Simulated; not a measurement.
# V2F6, a composed functional: a self-consistent calculation at fixed positions

Program: an electronic-structure code (development build), plane waves with its own PAW datasets. The cell is a known structure type with other elements put in, at an estimated volume. It was generated, and needn't be a real material.

## Input

Lengths are in Å, energies in eV and positions fractional. Keys for the starting density, mixing and convergence are left out.

```yaml
crystal:
  lattice:
    - [5.11594825, 0.0, 0.0]
    - [-2.55797413, 4.43054266, 0.0]
    - [-2.55797413, 1.47684789, 4.56068337]
  atoms:
    - { symbol: V, position: [0.0, 0.0, 0.0] }
    - { symbol: V, position: [0.5, 0.5, 0.5] }
    - { symbol: F, position: [0.1305, 0.25, 0.25] }
    - { symbol: F, position: [0.75, 0.6305, 0.25] }
    - { symbol: F, position: [0.3695, 0.8695, 0.25] }
    - { symbol: F, position: [0.8695, 0.75, 0.75] }
    - { symbol: F, position: [0.25, 0.3695, 0.75] }
    - { symbol: F, position: [0.6305, 0.1305, 0.75] }
kpoints:
  mp_grid: { grid: [4, 4, 4], shift: [0.0, 0.0, 0.5] }
magnetization:
  spin_polarized: false
scf:
  occupations: { method: fermi_dirac }
  lower_state_search: "off"
hamiltonian:
  pseudopotentials: { kind: paw }
  xc: { exchange: { rpw86: 0.29, b88: 0.71 }, correlation: pbe }
basis:
  ecutwfc: 420
```

## Result

- Free energy: -10719.4798 eV per cell, -1339.9350 eV per atom (its zero depends on the PAW datasets)
- Energy extrapolated to zero smearing: -10719.2743 eV per cell
- Valence electrons: 68
- k-points at the start of the run: 10
- Spin: not polarised

Electrons near each atom are the smooth valence density's integral over a sphere (radii in Å: V 1.40, F 0.96). The spheres may overlap, only waves up to 11 Å⁻¹ are summed, and the values aren't ionic charges.

| Atom | Electrons |
|---|---|
| V 1 | 12.70 |
| V 2 | 12.70 |
| F 3 | 6.72 |
| F 4 | 6.72 |
| F 5 | 6.72 |
| F 6 | 6.72 |
| F 7 | 6.72 |
| F 8 | 6.72 |

Long-wave Fourier components of the smooth valence density, as its integral over the cell times exp(-iG·r), in electrons:

| h k l | d, Å | Re | Im |
|---|---|---|---|
| 1 0 -1 | 3.719 | 24.0 | 0.00 |
| 0 1 1 | 3.719 | 24.0 | 0.00 |
| 1 -1 0 | 3.719 | 24.0 | 0.00 |
| 0 1 -1 | 2.708 | 10.5 | 0.00 |
| 1 0 1 | 2.708 | 10.5 | 0.00 |
| 1 -1 -2 | 2.708 | 10.5 | 0.00 |
| 2 -1 -1 | 2.558 | 0.81 | 0.00 |
| 1 1 0 | 2.558 | 0.81 | 0.00 |
| 1 -2 -1 | 2.558 | 0.81 | 0.00 |
| 0 0 2 | 2.280 | -14.0 | 0.00 |
| 2 -1 0 | 2.231 | 21.0 | 0.00 |
| 2 -1 -2 | 2.231 | -21.0 | 0.00 |
| 1 1 1 | 2.231 | -21.0 | 0.00 |
| 1 1 -1 | 2.231 | 21.0 | 0.00 |

This state isn't known to be the ground state.
